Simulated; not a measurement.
# Pr2Cu6P5, PBE: a self-consistent calculation at fixed positions

Program: an electronic-structure code (development build), plane waves with its own PAW datasets. The cell is a known structure type with other elements put in, then strained and with its atoms displaced. It was generated, and needn't be a real material.

## Input

Lengths are in Å, energies in eV and positions fractional. Keys for the starting density, mixing and convergence are left out.

```yaml
crystal:
  lattice:
    - [-0.046454, 4.179028, -0.160758]
    - [4.1093, -0.046454, -0.098664]
    - [2.329427, 2.55184, -12.448705]
  atoms:
    - { symbol: Pr, position: [0.395469, 0.393647, 0.288313] }
    - { symbol: Pr, position: [0.699521, 0.576842, 0.694859] }
    - { symbol: Cu, position: [0.061755, 0.52433, 0.885215] }
    - { symbol: Cu, position: [0.545903, 0.037476, 0.898944] }
    - { symbol: Cu, position: [0.999758, 0.505266, 0.108287] }
    - { symbol: Cu, position: [0.405492, 0.916704, 0.127886] }
    - { symbol: Cu, position: [0.735996, 0.203228, 0.505351] }
    - { symbol: Cu, position: [0.255385, 0.756264, 0.496085] }
    - { symbol: P, position: [0.488769, 0.503261, 0.005366] }
    - { symbol: P, position: [0.107214, 0.061119, 0.791697] }
    - { symbol: P, position: [0.89059, 0.905688, 0.222816] }
    - { symbol: P, position: [0.175722, 0.196776, 0.611933] }
    - { symbol: P, position: [0.809827, 0.79288, 0.39026] }
kpoints:
  mp_grid: { grid: [5, 5, 2], shift: [0.5, 0.5, 0.0] }
magnetization:
  spin_polarized: false
scf:
  occupations: { method: fermi_dirac }
  lower_state_search: "off"
hamiltonian:
  pseudopotentials: { kind: paw }
  xc: pbe
basis:
  ecutwfc: 420
```

## Result

- Free energy: -57403.1083 eV per cell, -4415.6237 eV per atom (its zero depends on the PAW datasets)
- Energy extrapolated to zero smearing: -57402.6754 eV per cell
- Valence electrons: 165
- k-points at the start of the run: 26
- Spin: not polarised

Electrons near each atom are the smooth valence density's integral over a sphere (radii in Å: Pr 1.40, Cu 1.40, P 1.39). The spheres may overlap, only waves up to 11 Å⁻¹ are summed, and the values aren't ionic charges.

| Atom | Electrons |
|---|---|
| Pr 1 | 10.53 |
| Pr 2 | 10.52 |
| Cu 3 | 18.65 |
| Cu 4 | 18.62 |
| Cu 5 | 18.78 |
| Cu 6 | 18.83 |
| Cu 7 | 18.63 |
| Cu 8 | 18.64 |
| P 9 | 4.79 |
| P 10 | 4.84 |
| P 11 | 5.10 |
| P 12 | 4.84 |
| P 13 | 4.92 |

Long-wave Fourier components of the smooth valence density, as its integral over the cell times exp(-iG·r), in electrons:

| h k l | d, Å | Re | Im |
|---|---|---|---|
| 0 0 1 | 12.280 | 11.6 | -2.19 |
| 0 0 2 | 6.140 | 26.9 | -2.33 |
| 1 0 1 | 4.164 | -8.58 | -4.82 |
| 0 0 3 | 4.093 | -51.9 | 6.08 |
| 0 1 1 | 4.082 | -1.05 | 2.99 |
| 1 0 0 | 4.057 | -4.51 | -8.00 |
| 0 1 0 | 4.016 | -6.42 | 7.42 |
| 1 0 2 | 3.839 | -1.91 | -4.16 |
| 0 1 2 | 3.744 | 15.7 | 3.43 |
| 1 0 -1 | 3.602 | 13.2 | -12.3 |
| 0 1 -1 | 3.599 | -12.0 | 5.02 |
| 1 0 3 | 3.309 | -7.42 | 1.47 |
| 0 1 3 | 3.229 | -0.27 | -0.54 |
| 0 1 -2 | 3.076 | -0.63 | -1.65 |

This state isn't known to be the ground state.
